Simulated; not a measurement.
# S4Ce2, r2SCAN: a self-consistent calculation at fixed positions

Program: an electronic-structure code (development build), plane waves with its own PAW datasets. The cell is a known structure type with other elements put in, at an estimated volume. It was generated, and needn't be a real material.

## Input

Lengths are in Å, energies in eV and positions fractional. Keys for the starting density, mixing and convergence are left out.

```yaml
crystal:
  lattice:
    - [4.060976, 0.0, 0.0]
    - [0.0, 4.060976, 0.0]
    - [0.0, 0.0, 8.193827]
  atoms:
    - { symbol: S, position: [0.0, 0.0, 0.0] }
    - { symbol: S, position: [0.5, 0.5, 0.0] }
    - { symbol: S, position: [0.5, 0.0, 0.625] }
    - { symbol: S, position: [0.0, 0.5, 0.375] }
    - { symbol: Ce, position: [0.5, 0.0, 0.26] }
    - { symbol: Ce, position: [0.0, 0.5, 0.74] }
kpoints:
  mp_grid: { grid: [5, 5, 3], shift: [0.0, 0.0, 0.0] }
magnetization:
  spin_polarized: false
scf:
  occupations: { method: fermi_dirac }
  lower_state_search: "off"
hamiltonian:
  pseudopotentials: { kind: paw }
  xc: r2scan
basis:
  ecutwfc: 500
```

## Result

- Free energy: -16814.1707 eV per cell, -2802.3618 eV per atom (its zero depends on the PAW datasets)
- Energy extrapolated to zero smearing: -16814.0101 eV per cell
- Valence electrons: 48
- k-points at the start of the run: 12
- Spin: not polarised

Electrons near each atom are the smooth valence density's integral over a sphere (radii in Å: S 1.32, Ce 1.40). The spheres may overlap, only waves up to 11 Å⁻¹ are summed, and the values aren't ionic charges.

| Atom | Electrons |
|---|---|
| S 1 | 5.27 |
| S 2 | 5.27 |
| S 3 | 5.34 |
| S 4 | 5.34 |
| Ce 5 | 9.18 |
| Ce 6 | 9.18 |

Long-wave Fourier components of the smooth valence density, as the integral over the cell of the density times exp(-iG·r), in electrons:

| h k l | d, Å | Re | Im |
|---|---|---|---|
| 0 0 1 | 8.194 | 1.85 | 0.00 |
| 0 0 2 | 4.097 | -5.65 | 0.00 |
| 0 1 1 | 3.639 | 0.00 | -6.88 |
| 0 1 -1 | 3.639 | 0.00 | 6.88 |
| 1 0 1 | 3.639 | 0.00 | 6.88 |
| 1 0 -1 | 3.639 | 0.00 | -6.88 |
| 0 1 2 | 2.884 | 0.00 | -3.97 |
| 0 1 -2 | 2.884 | 0.00 | 3.97 |
| 1 0 2 | 2.884 | 0.00 | 3.97 |
| 1 0 -2 | 2.884 | 0.00 | -3.97 |
| 1 1 0 | 2.872 | -8.47 | 0.00 |
| 1 -1 0 | 2.872 | -8.47 | 0.00 |
| 0 0 3 | 2.731 | 8.69 | 0.00 |
| 1 1 1 | 2.710 | 7.86 | 0.00 |

This state isn't known to be the ground state. Spin polarisation was switched off, and a magnetic state may lie much lower.
